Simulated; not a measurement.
# O6Ba2Sb2, a composed functional: a self-consistent calculation at fixed positions

Program: an electronic-structure code (development build), plane waves with its own PAW datasets. The cell is a known structure type with other elements put in, at an estimated volume, with no exact symmetry. It was generated, and needn't be a real material.

## Input

Lengths are in Å, energies in eV and positions fractional. Keys for the starting density, mixing and convergence are left out.

```yaml
crystal:
  lattice:
    - [4.6121127, 0.01382288, -0.01912802]
    - [0.01773198, 5.85076408, -0.01960976]
    - [-2.02484416, -0.02847173, 6.85603235]
  atoms:
    - { symbol: O, position: [0.178806, 0.020022, 0.323414] }
    - { symbol: O, position: [0.806859, 0.507314, 0.688175] }
    - { symbol: O, position: [0.788892, 0.981818, 0.683437] }
    - { symbol: O, position: [0.171639, 0.480171, 0.335219] }
    - { symbol: O, position: [0.657985, 0.239935, 0.10159] }
    - { symbol: O, position: [0.378727, 0.74342, 0.891392] }
    - { symbol: Ba, position: [0.306511, 0.235181, 0.699121] }
    - { symbol: Ba, position: [0.658312, 0.769074, 0.298117] }
    - { symbol: Sb, position: [0.088311, 0.251018, 0.147937] }
    - { symbol: Sb, position: [0.927045, 0.771823, 0.847836] }
kpoints:
  mp_grid: { grid: [4, 3, 3], shift: [0.0, 0.0, 0.5] }
magnetization:
  spin_polarized: false
scf:
  occupations: { method: methfessel_paxton, width: 0.0451 }
  lower_state_search: "off"
hamiltonian:
  pseudopotentials: { kind: paw }
  xc: { exchange: rpbe, correlation: pbe }
basis:
  ecutwfc: 420
```

## Result

- Free energy: -28321.5895 eV per cell, -2832.1589 eV per atom (its zero depends on the PAW datasets)
- Energy extrapolated to zero smearing: -28321.5897 eV per cell
- Valence electrons: 86
- k-points at the start of the run: 19
- Spin: not polarised

Electrons near each atom are the smooth valence density's integral over a sphere (radii in Å: O 0.95, Ba 1.40, Sb 1.40). The spheres may overlap, only waves up to 11 Å⁻¹ are summed, and the values aren't ionic charges.

| Atom | Electrons |
|---|---|
| O 1 | 5.77 |
| O 2 | 5.66 |
| O 3 | 5.88 |
| O 4 | 5.71 |
| O 5 | 5.64 |
| O 6 | 5.57 |
| Ba 7 | 7.36 |
| Ba 8 | 7.35 |
| Sb 9 | 14.02 |
| Sb 10 | 14.11 |

Long-wave Fourier components of the smooth valence density, as its integral over the cell times exp(-iG·r), in electrons:

| h k l | d, Å | Re | Im |
|---|---|---|---|
| 0 0 1 | 6.848 | 9.65 | 0.81 |
| 0 1 0 | 5.851 | 3.20 | -0.71 |
| 0 1 -1 | 4.463 | 16.3 | -0.59 |
| 0 1 1 | 4.434 | -14.6 | 0.41 |
| 1 0 0 | 4.418 | 15.5 | -0.12 |
| 1 0 -1 | 4.320 | 15.9 | 1.30 |
| 1 1 0 | 3.532 | -11.7 | -0.61 |
| 1 -1 0 | 3.519 | 11.6 | 2.86 |
| 1 1 -1 | 3.489 | 19.0 | -0.98 |
| 1 -1 -1 | 3.462 | -16.6 | -0.35 |
| 0 0 2 | 3.424 | -22.6 | 0.99 |
| 1 0 1 | 3.305 | -9.23 | 0.17 |
| 1 0 -2 | 3.185 | -15.9 | -1.57 |
| 0 1 -2 | 2.963 | 26.2 | -0.97 |

This state isn't known to be the ground state.
